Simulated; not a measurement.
# Te6P6, a composed functional: a self-consistent calculation at fixed positions

Program: an electronic-structure code (development build), plane waves with its own PAW datasets. The cell is a known structure type with other elements put in, then strained and with its atoms displaced. It was generated, and needn't be a real material.

## Input

Lengths are in Å, energies in eV and positions fractional. Keys for the starting density, mixing and convergence are left out.

```yaml
crystal:
  lattice:
    - [0.009889, 4.144498, -0.005711]
    - [8.868956, -2.051142, -0.011082]
    - [-2.643247, 0.00786, -10.284663]
  atoms:
    - { symbol: Te, position: [0.463785, 0.90591, 0.147011] }
    - { symbol: Te, position: [0.551703, 0.092283, 0.828943] }
    - { symbol: Te, position: [0.229486, 0.308777, 0.582242] }
    - { symbol: Te, position: [0.839076, 0.687829, 0.453899] }
    - { symbol: P, position: [0.781054, 0.514811, 0.18011] }
    - { symbol: P, position: [0.272851, 0.492015, 0.828077] }
    - { symbol: P, position: [0.472244, 0.918218, 0.431362] }
    - { symbol: P, position: [0.525884, 0.140254, 0.619298] }
    - { symbol: Te, position: [0.173723, 0.298317, 0.196754] }
    - { symbol: Te, position: [0.857921, 0.686992, 0.798046] }
    - { symbol: P, position: [0.909523, 0.756765, 0.098065] }
    - { symbol: P, position: [0.036807, 0.256756, 0.933028] }
kpoints:
  mp_grid: { grid: [5, 2, 2], shift: [0.5, 0.5, 0.5] }
magnetization:
  spin_polarized: false
scf:
  occupations: { method: fermi_dirac }
  lower_state_search: "off"
hamiltonian:
  pseudopotentials: { kind: paw }
  xc:
    exchange: { pbe: { weight: 1.0, kappa: 0.595, mu: 0.1385 } }
    correlation: lyp
total_charge: -2
basis:
  ecutwfc: 420
```

## Result

- Free energy: -45817.2843 eV per cell, -3818.1070 eV per atom (its zero depends on the PAW datasets)
- Energy extrapolated to zero smearing: -45817.1174 eV per cell
- Valence electrons: 128
- k-points at the start of the run: 10
- Spin: not polarised

Electrons near each atom are the smooth valence density's integral over a sphere (radii in Å: Te 1.40, P 1.39). The spheres may overlap, only waves up to 11 Å⁻¹ are summed, and the values aren't ionic charges.

| Atom | Electrons |
|---|---|
| Te 1 | 14.23 |
| Te 2 | 14.33 |
| Te 3 | 14.24 |
| Te 4 | 13.98 |
| P 5 | 4.14 |
| P 6 | 4.20 |
| P 7 | 4.13 |
| P 8 | 4.81 |
| Te 9 | 14.05 |
| Te 10 | 14.05 |
| P 11 | 4.56 |
| P 12 | 4.49 |

Long-wave Fourier components of the smooth valence density, as its integral over the cell times exp(-iG·r), in electrons:

| h k l | d, Å | Re | Im |
|---|---|---|---|
| 0 0 1 | 10.289 | 2.63 | 4.84 |
| 0 1 0 | 8.598 | 1.39 | -1.46 |
| 0 1 -1 | 7.585 | 4.72 | 0.55 |
| 0 1 1 | 5.917 | 15.5 | -1.35 |
| 0 0 2 | 5.144 | -12.1 | -7.66 |
| 0 1 -2 | 4.992 | 14.0 | 5.99 |
| 0 2 -1 | 4.370 | -17.7 | 3.17 |
| 0 2 0 | 4.299 | -25.4 | -2.10 |
| 1 0 0 | 4.034 | -2.18 | -0.97 |
| 1 -1 0 | 4.024 | 6.31 | -5.25 |
| 0 1 2 | 4.000 | -17.0 | 4.05 |
| 1 0 -1 | 3.828 | 3.25 | 2.12 |
| 1 -1 1 | 3.827 | -4.66 | 5.11 |
| 0 2 -2 | 3.793 | -38.5 | -2.64 |

This state isn't known to be the ground state.
